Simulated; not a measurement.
# IrO6Ba2Sr, PBE: a self-consistent calculation at fixed positions

Program: an electronic-structure code (development build), plane waves with its own PAW datasets. The cell is strained, with displaced atoms. It was generated, and needn't be a real material.

## Input

Lengths are in Å, energies in eV and positions fractional. Keys for the starting density, mixing and convergence are left out.

```yaml
crystal:
  lattice:
    - [5.857933, -0.005701, 0.003647]
    - [2.8814, 5.098266, 0.015742]
    - [2.88772, 1.694144, 4.844452]
  atoms:
    - { symbol: Ir, position: [0.500053, 0.504124, 0.488182] }
    - { symbol: O, position: [0.734827, 0.717729, 0.275763] }
    - { symbol: O, position: [0.26975, 0.712655, 0.72851] }
    - { symbol: O, position: [0.72852, 0.288624, 0.712641] }
    - { symbol: O, position: [0.281, 0.275124, 0.724226] }
    - { symbol: O, position: [0.272081, 0.722829, 0.2872] }
    - { symbol: O, position: [0.724399, 0.2861, 0.278173] }
    - { symbol: Ba, position: [0.234103, 0.262231, 0.249302] }
    - { symbol: Ba, position: [0.749865, 0.750295, 0.7406] }
    - { symbol: Sr, position: [0.998808, 0.001466, 0.990327] }
kpoints:
  mp_grid: { grid: [4, 4, 4], shift: [0.5, 0.0, 0.0] }
magnetization:
  spin_polarized: false
scf:
  occupations: { method: fermi_dirac }
  lower_state_search: "off"
hamiltonian:
  pseudopotentials: { kind: paw }
  xc: pbe
basis:
  ecutwfc: 420
```

## Result

- Free energy: -30787.7123 eV per cell, -3078.7712 eV per atom (its zero depends on the PAW datasets)
- Energy extrapolated to zero smearing: -30787.5876 eV per cell
- Valence electrons: 83
- k-points at the start of the run: 32
- Spin: not polarised

Electrons near each atom are the smooth valence density's integral over a sphere (radii in Å: Ir 1.40, O 0.95, Ba 1.40, Sr 1.40). The spheres may overlap, only waves up to 11 Å⁻¹ are summed, and the values aren't ionic charges.

| Atom | Electrons |
|---|---|
| Ir 1 | 17.87 |
| O 2 | 5.76 |
| O 3 | 5.75 |
| O 4 | 5.75 |
| O 5 | 5.76 |
| O 6 | 5.80 |
| O 7 | 5.81 |
| Ba 8 | 7.38 |
| Ba 9 | 7.37 |
| Sr 10 | 8.44 |

Long-wave Fourier components of the smooth valence density, as its integral over the cell times exp(-iG·r), in electrons:

| h k l | d, Å | Re | Im |
|---|---|---|---|
| 0 0 1 | 4.838 | -12.4 | -0.45 |
| 1 0 0 | 4.821 | -10.1 | 0.14 |
| 0 1 0 | 4.809 | -13.3 | 0.31 |
| 1 1 1 | 4.771 | -12.1 | -0.02 |
| 0 1 1 | 4.177 | 19.2 | 1.04 |
| 1 0 1 | 4.164 | 19.1 | -0.10 |
| 1 1 0 | 4.155 | 18.8 | -0.35 |
| 1 0 -1 | 2.964 | 12.6 | -0.77 |
| 1 -1 0 | 2.954 | 12.9 | -0.14 |
| 0 1 -1 | 2.954 | 13.0 | -1.42 |
| 1 1 2 | 2.944 | 13.0 | 2.42 |
| 2 1 1 | 2.929 | 12.4 | 2.53 |
| 1 2 1 | 2.928 | 13.0 | -0.21 |
| 1 -1 -1 | 2.526 | -2.70 | 0.41 |

This state isn't known to be the ground state.
